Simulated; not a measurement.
# TbRhCl2O4H4, r2SCAN: a self-consistent calculation at fixed positions

Program: an electronic-structure code (development build), plane waves with its own PAW datasets. The cell is a crystal's, with a point defect. It was generated, and needn't be a real material.

## Input

Lengths are in Å, energies in eV and positions fractional. Keys for the starting density, mixing and convergence are left out.

```yaml
crystal:
  lattice:
    - [5.983707, -0.012775, 0.021281]
    - [-0.007702, 3.606372, 0.009984]
    - [-2.223242, 0.021607, 6.043707]
  atoms:
    - { symbol: Tb, position: [0.291673, 0.260029, 0.111248] }
    - { symbol: Rh, position: [0.69825, 0.760583, 0.868725] }
    - { symbol: Cl, position: [0.249596, 0.752597, 0.429572] }
    - { symbol: Cl, position: [0.748462, 0.245274, 0.568538] }
    - { symbol: O, position: [0.089047, 0.752145, 0.910372] }
    - { symbol: O, position: [0.900861, 0.257664, 0.091021] }
    - { symbol: H, position: [0.115103, 0.735903, 0.764418] }
    - { symbol: H, position: [0.876602, 0.25894, 0.226229] }
    - { symbol: O, position: [0.573295, 0.731651, 0.165537] }
    - { symbol: O, position: [0.435539, 0.237228, 0.826678] }
    - { symbol: H, position: [0.680419, 0.76129, 0.30997] }
    - { symbol: H, position: [0.313889, 0.239988, 0.698284] }
kpoints:
  mp_grid: { grid: [3, 5, 3], shift: [0.5, 0.0, 0.5] }
magnetization:
  spin_polarized: false
scf:
  occupations: { method: fermi_dirac }
  lower_state_search: standard
hamiltonian:
  pseudopotentials: { kind: paw }
  xc: r2scan
basis:
  ecutwfc: 500
```

## Result

- Free energy: -20875.7843 eV per cell, -1739.6487 eV per atom (its zero depends on the PAW datasets)
- Energy extrapolated to zero smearing: -20875.6684 eV per cell
- Valence electrons: 78
- k-points at the start of the run: 23
- Spin: not polarised

Electrons near each atom are the smooth valence density's integral over a sphere (radii in Å: Tb 1.40, Rh 1.40, Cl 1.28, O 0.95, H 0.66). The spheres may overlap, only waves up to 11 Å⁻¹ are summed, and the values aren't ionic charges.

| Atom | Electrons |
|---|---|
| Tb 1 | 16.82 |
| Rh 2 | 15.62 |
| Cl 3 | 6.28 |
| Cl 4 | 6.21 |
| O 5 | 5.87 |
| O 6 | 5.84 |
| H 7 | 0.96 |
| H 8 | 1.15 |
| O 9 | 5.88 |
| O 10 | 5.90 |
| H 11 | 1.13 |
| H 12 | 1.27 |

Long-wave Fourier components of the smooth valence density, as its integral over the cell times exp(-iG·r), in electrons:

| h k l | d, Å | Re | Im |
|---|---|---|---|
| 0 0 1 | 6.051 | 26.3 | 0.45 |
| 1 0 0 | 5.623 | -9.15 | -1.02 |
| 1 0 -1 | 5.074 | 11.6 | -0.96 |
| 0 1 0 | 3.606 | -0.14 | -0.99 |
| 1 0 1 | 3.557 | -13.9 | -2.28 |
| 1 0 -2 | 3.152 | 15.4 | -2.45 |
| 0 1 1 | 3.106 | -9.85 | 0.43 |
| 0 1 -1 | 3.090 | 8.86 | -3.44 |
| 1 -1 0 | 3.038 | 13.0 | 0.97 |
| 1 1 0 | 3.033 | -13.2 | 0.83 |
| 0 0 2 | 3.026 | 3.01 | -1.08 |
| 2 0 -1 | 2.967 | -8.21 | -0.98 |
| 1 -1 -1 | 2.949 | 10.9 | 1.23 |
| 1 1 -1 | 2.930 | -10.5 | 1.69 |

This state isn't known to be the ground state.
